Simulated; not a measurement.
# La2Se2Te2, a composed functional: a self-consistent calculation at fixed positions

Program: an electronic-structure code (development build), plane waves with its own PAW datasets. The cell is a known structure type with other elements put in, at an estimated volume. It was generated, and needn't be a real material.

## Input

Lengths are in Å, energies in eV and positions fractional. Keys for the starting density, mixing and convergence are left out.

```yaml
crystal:
  lattice:
    - [4.566464, 0.0, 0.0]
    - [0.0, 4.566464, 0.0]
    - [0.0, 0.0, 7.909384]
  atoms:
    - { symbol: La, position: [0.25, 0.25, 0.23005] }
    - { symbol: La, position: [0.75, 0.75, 0.76995] }
    - { symbol: Se, position: [0.25, 0.25, 0.6504] }
    - { symbol: Se, position: [0.75, 0.75, 0.3496] }
    - { symbol: Te, position: [0.75, 0.25, 0.0] }
    - { symbol: Te, position: [0.25, 0.75, 0.0] }
kpoints:
  mp_grid: { grid: [4, 4, 3], shift: [0.0, 0.0, 0.5] }
magnetization:
  spin_polarized: false
scf:
  occupations: { method: fermi_dirac }
  lower_state_search: "off"
hamiltonian:
  pseudopotentials: { kind: paw }
  xc: { exchange: r2scan, correlation: pbe }
basis:
  ecutwfc: 500
```

## Result

- Free energy: -37479.1425 eV per cell, -6246.5238 eV per atom (its zero depends on the PAW datasets)
- Energy extrapolated to zero smearing: -37479.0905 eV per cell
- Valence electrons: 86
- k-points at the start of the run: 12
- Spin: not polarised

Electrons near each atom are the smooth valence density's integral over a sphere (radii in Å: La 1.40, Se 1.40, Te 1.40). The spheres may overlap, only waves up to 11 Å⁻¹ are summed, and the values aren't ionic charges.

| Atom | Electrons |
|---|---|
| La 1 | 8.29 |
| La 2 | 8.29 |
| Se 3 | 14.94 |
| Se 4 | 14.94 |
| Te 5 | 14.43 |
| Te 6 | 14.43 |

Long-wave Fourier components of the smooth valence density, as its integral over the cell times exp(-iG·r), in electrons:

| h k l | d, Å | Re | Im |
|---|---|---|---|
| 0 0 1 | 7.909 | 13.8 | 0.00 |
| 0 0 2 | 3.955 | 3.79 | 0.00 |
| 0 1 1 | 3.955 | 9.07 | 0.00 |
| 0 1 -1 | 3.955 | -9.07 | 0.00 |
| 1 0 1 | 3.955 | 9.07 | 0.00 |
| 1 0 -1 | 3.955 | -9.07 | 0.00 |
| 1 1 0 | 3.229 | -11.7 | 0.00 |
| 1 -1 0 | 3.229 | 11.7 | 0.00 |
| 0 1 2 | 2.990 | -22.8 | 0.00 |
| 0 1 -2 | 2.990 | 22.8 | 0.00 |
| 1 0 2 | 2.990 | -22.8 | 0.00 |
| 1 0 -2 | 2.990 | 22.8 | 0.00 |
| 1 1 1 | 2.990 | 30.5 | 0.00 |
| 1 1 -1 | 2.990 | 30.5 | 0.00 |

This state isn't known to be the ground state.
